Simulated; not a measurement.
# CdN2Br2, PBE: a self-consistent calculation at fixed positions

Program: an electronic-structure code (development build), plane waves with its own PAW datasets. The cell is strained, with displaced atoms. It was generated, and needn't be a real material.

## Input

Lengths are in Å, energies in eV and positions fractional. Keys for the starting density, mixing and convergence are left out.

```yaml
crystal:
  lattice:
    - [4.219759, 4.228827, 0.006737]
    - [4.243122, -4.252191, -0.007967]
    - [0.000594, -0.007103, -4.110415]
  atoms:
    - { symbol: Cd, position: [0.99321, 0.020123, 0.970393] }
    - { symbol: "N", position: [0.249316, 0.727882, 0.005442] }
    - { symbol: "N", position: [0.74128, 0.244044, 0.024876] }
    - { symbol: Br, position: [0.229192, 0.243895, 0.497301] }
    - { symbol: Br, position: [0.767104, 0.75291, 0.481638] }
kpoints:
  mp_grid: { grid: [3, 3, 5], shift: [0.0, 0.0, 0.5] }
magnetization:
  spin_polarized: false
scf:
  occupations: { method: fermi_dirac }
  lower_state_search: "off"
hamiltonian:
  pseudopotentials: { kind: paw }
  xc: pbe
basis:
  ecutwfc: 420
```

## Result

- Free energy: -14577.4781 eV per cell, -2915.4956 eV per atom (its zero depends on the PAW datasets)
- Energy extrapolated to zero smearing: -14577.2280 eV per cell
- Valence electrons: 44
- k-points at the start of the run: 23
- Spin: not polarised

Electrons near each atom are the smooth valence density's integral over a sphere (radii in Å: Cd 1.40, N 1.02, Br 1.40). The spheres may overlap, only waves up to 11 Å⁻¹ are summed, and the values aren't ionic charges.

| Atom | Electrons |
|---|---|
| Cd 1 | 18.76 |
| N 2 | 4.10 |
| N 3 | 4.23 |
| Br 4 | 5.87 |
| Br 5 | 5.83 |

Long-wave Fourier components of the smooth valence density, as its integral over the cell times exp(-iG·r), in electrons:

| h k l | d, Å | Re | Im |
|---|---|---|---|
| 0 1 0 | 6.007 | 17.4 | -2.28 |
| 1 0 0 | 5.974 | 18.7 | 0.78 |
| 1 -1 0 | 4.240 | 16.6 | 3.15 |
| 1 1 0 | 4.231 | 15.1 | -0.58 |
| 0 0 1 | 4.110 | 14.7 | 1.59 |
| 0 1 1 | 3.397 | 13.7 | 0.85 |
| 1 0 -1 | 3.390 | 12.4 | -2.03 |
| 0 1 -1 | 3.388 | 13.2 | -4.41 |
| 1 0 1 | 3.383 | 13.7 | 3.26 |
| 0 2 0 | 3.003 | 1.23 | -4.57 |
| 2 0 0 | 2.987 | 1.70 | 0.62 |
| 1 -1 -1 | 2.957 | 1.74 | -0.13 |
| 1 1 1 | 2.949 | 24.9 | 1.96 |
| 1 1 -1 | 2.948 | 24.3 | -2.42 |

This state isn't known to be the ground state.
